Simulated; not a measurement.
# Rh3LuB, ωPBEh: a self-consistent calculation at fixed positions

Program: an electronic-structure code (development build), plane waves with its own PAW datasets. The cell is strained, with displaced atoms. It was generated, and needn't be a real material.

## Input

Lengths are in Å, energies in eV and positions fractional. Keys for the starting density, mixing and convergence are left out.

```yaml
crystal:
  lattice:
    - [4.029155, 0.001242, -0.020575]
    - [0.001242, 4.092335, -0.022783]
    - [-0.020575, -0.022783, 4.034926]
  atoms:
    - { symbol: Rh, position: [0.00736, 0.555374, 0.504871] }
    - { symbol: Rh, position: [0.48967, 0.006158, 0.505594] }
    - { symbol: Rh, position: [0.501661, 0.463873, 0.003807] }
    - { symbol: Lu, position: [0.978083, 0.019999, 0.977334] }
    - { symbol: B, position: [0.507645, 0.48516, 0.487797] }
kpoints:
  mp_grid: { grid: [3, 3, 3], shift: [0, 0, 0] }
magnetization:
  spin_polarized: false
scf:
  occupations: { method: fermi_dirac }
hamiltonian:
  pseudopotentials: { kind: paw }
  xc: wpbeh
basis:
  ecutwfc: 420
```

## Result

The hybrid ran on the mesh above. Its free energy and density were then corrected to a 5×5×5 mesh, by adding the change that a PBE run showed between the two meshes.

- Free energy: -34090.8242 eV per cell, -6818.1648 eV per atom (its zero depends on the PAW datasets)
- Valence electrons: 79
- k-points at the start of the run: 14
- Spin: not polarised

Electrons near each atom are the smooth valence density's integral over a sphere (radii in Å: Rh 1.40, Lu 1.40, B 1.15). The spheres may overlap, only waves up to 11 Å⁻¹ are summed, and the values aren't ionic charges.

| Atom | Electrons |
|---|---|
| Rh 1 | 16.74 |
| Rh 2 | 16.76 |
| Rh 3 | 16.78 |
| Lu 4 | 23.13 |
| B 5 | 3.77 |

Long-wave Fourier components of the smooth valence density, as its integral over the cell times exp(-iG·r), in electrons:

| h k l | d, Å | Re | Im |
|---|---|---|---|
| 0 1 0 | 4.092 | 5.86 | -1.69 |
| 0 0 1 | 4.035 | 4.72 | 3.22 |
| 1 0 0 | 4.029 | 4.73 | 1.52 |
| 0 1 -1 | 2.889 | 6.88 | -10.2 |
| 1 1 0 | 2.872 | 8.20 | 6.22 |
| 1 -1 0 | 2.870 | 7.27 | -2.42 |
| 1 0 -1 | 2.866 | 7.57 | 0.80 |
| 0 1 1 | 2.857 | 7.11 | -4.59 |
| 1 0 1 | 2.837 | 6.98 | 6.10 |
| 1 1 -1 | 2.357 | 37.9 | -2.34 |
| 1 -1 1 | 2.339 | 36.7 | 6.39 |
| 1 -1 -1 | 2.338 | 37.6 | 4.04 |
| 1 1 1 | 2.323 | 37.2 | 0.18 |
| 0 2 0 | 2.046 | 31.3 | -5.00 |

This state isn't known to be the ground state.
